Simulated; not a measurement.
# CuI, r2SCAN: a self-consistent calculation at fixed positions

Program: an electronic-structure code (development build), plane waves with its own PAW datasets. The cell is a known structure type with other elements put in, at an estimated volume. It was generated, and needn't be a real material.

## Input

Lengths are in Å, energies in eV and positions fractional. Keys for the starting density, mixing and convergence are left out.

```yaml
crystal:
  lattice:
    - [3.809961, 0.0, 0.0]
    - [0.0, 3.809961, 0.0]
    - [0.0, 0.0, 3.809961]
  atoms:
    - { symbol: Cu, position: [0.0, 0.0, 0.0] }
    - { symbol: I, position: [0.5, 0.5, 0.5] }
kpoints:
  mp_grid: { grid: [5, 5, 5], shift: [0.5, 0.5, 0.5] }
magnetization:
  spin_polarized: false
scf:
  occupations: { method: fermi_dirac }
  lower_state_search: "off"
hamiltonian:
  pseudopotentials: { kind: paw }
  xc: r2scan
basis:
  ecutwfc: 500
```

## Result

- Free energy: -14158.0913 eV per cell, -7079.0457 eV per atom (its zero depends on the PAW datasets)
- Energy extrapolated to zero smearing: -14158.0850 eV per cell
- Valence electrons: 36
- k-points at the start of the run: 10
- Spin: not polarised

Electrons near each atom are the smooth valence density's integral over a sphere (radii in Å: Cu 1.40, I 1.40). The spheres may overlap, only waves up to 11 Å⁻¹ are summed, and the values aren't ionic charges.

| Atom | Electrons |
|---|---|
| Cu 1 | 17.83 |
| I 2 | 15.09 |

Long-wave Fourier components of the smooth valence density, as its integral over the cell times exp(-iG·r), in electrons:

| h k l | d, Å | Re | Im |
|---|---|---|---|
| 0 0 1 | 3.810 | 3.80 | 0.00 |
| 0 1 0 | 3.810 | 3.80 | 0.00 |
| 1 0 0 | 3.810 | 3.80 | 0.00 |
| 0 1 1 | 2.694 | 23.0 | 0.00 |
| 0 1 -1 | 2.694 | 23.0 | 0.00 |
| 1 0 1 | 2.694 | 23.0 | 0.00 |
| 1 0 -1 | 2.694 | 23.0 | 0.00 |
| 1 1 0 | 2.694 | 23.0 | 0.00 |
| 1 -1 0 | 2.694 | 23.0 | 0.00 |
| 1 1 1 | 2.200 | 5.10 | 0.00 |
| 1 1 -1 | 2.200 | 5.10 | 0.00 |
| 1 -1 1 | 2.200 | 5.10 | 0.00 |
| 1 -1 -1 | 2.200 | 5.10 | 0.00 |
| 0 0 2 | 1.905 | 17.1 | 0.00 |

This state isn't known to be the ground state.
